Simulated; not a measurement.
# Ag8Nb4Fe4, PBE: a self-consistent calculation at fixed positions

Program: an electronic-structure code (development build), plane waves with its own PAW datasets. The cell is disordered. It was generated, and needn't be a real material.

## Input

Lengths are in Å, energies in eV and positions fractional. Keys for the starting density, mixing and convergence are left out.

```yaml
crystal:
  lattice:
    - [6.643441, 0.854966, 0.34763]
    - [0.999661, 7.499026, 0.317208]
    - [1.756221, 0.208617, 6.109723]
  atoms:
    - { symbol: Ag, position: [0.645236, 0.573038, 0.299322] }
    - { symbol: Ag, position: [0.258996, 0.638695, 0.581139] }
    - { symbol: Ag, position: [0.882368, 0.351043, 0.801941] }
    - { symbol: Ag, position: [0.508351, 0.832988, 0.628342] }
    - { symbol: Ag, position: [0.746008, 0.015227, 0.314872] }
    - { symbol: Ag, position: [0.501793, 0.061668, 0.051383] }
    - { symbol: Ag, position: [0.828882, 0.840274, 0.772132] }
    - { symbol: Ag, position: [0.955736, 0.578153, 0.454387] }
    - { symbol: Nb, position: [0.05912, 0.206999, 0.144297] }
    - { symbol: Nb, position: [0.451935, 0.432208, 0.062159] }
    - { symbol: Nb, position: [0.138334, 0.021287, 0.526656] }
    - { symbol: Nb, position: [0.037191, 0.572705, 0.002791] }
    - { symbol: Fe, position: [0.337445, 0.17281, 0.73332] }
    - { symbol: Fe, position: [0.3328, 0.787439, 0.19217] }
    - { symbol: Fe, position: [0.666768, 0.291331, 0.559433] }
    - { symbol: Fe, position: [0.121846, 0.901255, 0.935372] }
kpoints:
  mp_grid: { grid: [3, 3, 3], shift: [0.5, 0.0, 0.0] }
magnetization:
  spin_polarized: false
scf:
  occupations: { method: fermi_dirac }
  lower_state_search: "off"
hamiltonian:
  pseudopotentials: { kind: paw }
  xc: pbe
basis:
  ecutwfc: 420
```

## Result

- Free energy: -96841.5508 eV per cell, -6052.5969 eV per atom (its zero depends on the PAW datasets)
- Energy extrapolated to zero smearing: -96841.1852 eV per cell
- Valence electrons: 268
- k-points at the start of the run: 14
- Spin: not polarised

Electrons near each atom are the smooth valence density's integral over a sphere (radii in Å: Ag 1.40, Nb 1.40, Fe 1.40). The spheres may overlap, only waves up to 11 Å⁻¹ are summed, and the values aren't ionic charges.

| Atom | Electrons |
|---|---|
| Ag 1 | 18.38 |
| Ag 2 | 18.36 |
| Ag 3 | 18.23 |
| Ag 4 | 18.28 |
| Ag 5 | 18.13 |
| Ag 6 | 18.25 |
| Ag 7 | 18.24 |
| Ag 8 | 18.20 |
| Nb 9 | 11.28 |
| Nb 10 | 11.06 |
| Nb 11 | 11.26 |
| Nb 12 | 11.35 |
| Fe 13 | 15.53 |
| Fe 14 | 15.61 |
| Fe 15 | 15.39 |
| Fe 16 | 15.67 |

Long-wave Fourier components of the smooth valence density, as its integral over the cell times exp(-iG·r), in electrons:

| h k l | d, Å | Re | Im |
|---|---|---|---|
| 0 1 0 | 7.311 | 11.6 | 20.4 |
| 1 0 0 | 6.155 | -3.02 | 5.03 |
| 0 0 1 | 6.008 | -10.6 | 12.4 |
| 1 1 0 | 5.381 | -0.78 | -8.52 |
| 1 0 1 | 5.182 | 12.7 | -3.33 |
| 1 1 1 | 4.758 | -12.6 | -10.4 |
| 0 1 1 | 4.703 | 22.7 | -6.72 |
| 0 1 -1 | 4.582 | 10.1 | -22.8 |
| 1 -1 0 | 4.238 | -31.8 | -11.7 |
| 1 -1 1 | 3.842 | 20.5 | -12.5 |
| 1 0 -1 | 3.754 | -3.62 | -30.8 |
| 0 2 0 | 3.655 | 6.90 | -4.25 |
| 1 2 0 | 3.534 | -14.5 | 15.4 |
| 1 1 -1 | 3.529 | -1.65 | 16.2 |

This state isn't known to be the ground state.
